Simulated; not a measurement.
# LaO6N3, PBE: a self-consistent calculation at fixed positions

Program: an electronic-structure code (development build), plane waves with its own PAW datasets. The cell is strained, with displaced atoms. It was generated, and needn't be a real material.

## Input

Lengths are in Å, energies in eV and positions fractional. Keys for the starting density, mixing and convergence are left out.

```yaml
crystal:
  lattice:
    - [5.315022, 3.004693, 1.3824]
    - [-5.429784, 3.188328, 1.416407]
    - [0.101652, -6.146189, 1.294205]
  atoms:
    - { symbol: La, position: [0.27034, 0.267831, 0.270743] }
    - { symbol: O, position: [0.542805, 0.135078, 0.13759] }
    - { symbol: O, position: [0.158482, 0.57042, 0.171371] }
    - { symbol: O, position: [0.172857, 0.164525, 0.580856] }
    - { symbol: O, position: [0.630175, 0.865376, 0.874249] }
    - { symbol: O, position: [0.857245, 0.603524, 0.861056] }
    - { symbol: O, position: [0.861831, 0.854604, 0.591142] }
    - { symbol: "N", position: [0.427603, 0.882114, 0.88098] }
    - { symbol: "N", position: [0.893935, 0.424359, 0.888953] }
    - { symbol: "N", position: [0.885453, 0.876824, 0.421821] }
kpoints:
  mp_grid: { grid: [5, 5, 5], shift: [0.0, 0.5, 0.0] }
magnetization:
  spin_polarized: false
scf:
  occupations: { method: fermi_dirac }
  lower_state_search: "off"
hamiltonian:
  pseudopotentials: { kind: paw }
  xc: pbe
basis:
  ecutwfc: 420
```

## Result

- Free energy: -10800.6568 eV per cell, -1080.0657 eV per atom (its zero depends on the PAW datasets)
- Energy extrapolated to zero smearing: -10800.6563 eV per cell
- Valence electrons: 62
- k-points at the start of the run: 63
- Spin: not polarised

Electrons near each atom are the smooth valence density's integral over a sphere (radii in Å: La 1.40, O 0.95, N 1.02). The spheres may overlap, only waves up to 11 Å⁻¹ are summed, and the values aren't ionic charges.

| Atom | Electrons |
|---|---|
| La 1 | 8.12 |
| O 2 | 6.05 |
| O 3 | 5.97 |
| O 4 | 5.88 |
| O 5 | 5.86 |
| O 6 | 5.83 |
| O 7 | 6.12 |
| N 8 | 5.91 |
| N 9 | 5.77 |
| N 10 | 6.09 |

Long-wave Fourier components of the smooth valence density, as its integral over the cell times exp(-iG·r), in electrons:

| h k l | d, Å | Re | Im |
|---|---|---|---|
| 0 1 -1 | 5.423 | 4.57 | -0.15 |
| 1 -1 0 | 5.370 | 5.64 | -0.64 |
| 1 0 -1 | 5.265 | 4.77 | 0.77 |
| 0 1 0 | 3.777 | 4.98 | 2.67 |
| 1 0 0 | 3.744 | 4.64 | 1.71 |
| 0 0 1 | 3.710 | 5.05 | 2.08 |
| 1 -2 1 | 3.142 | -9.10 | 3.50 |
| 1 1 -1 | 3.098 | -19.5 | -0.20 |
| 1 1 -2 | 3.079 | -8.88 | 3.52 |
| 1 -1 1 | 3.065 | -18.6 | 1.38 |
| 2 -1 -1 | 3.050 | -10.5 | -2.08 |
| 1 -1 -1 | 3.041 | -19.1 | -0.41 |
| 0 2 -1 | 2.716 | 12.9 | -4.07 |
| 0 2 -2 | 2.711 | 14.6 | 1.55 |

This state isn't known to be the ground state.
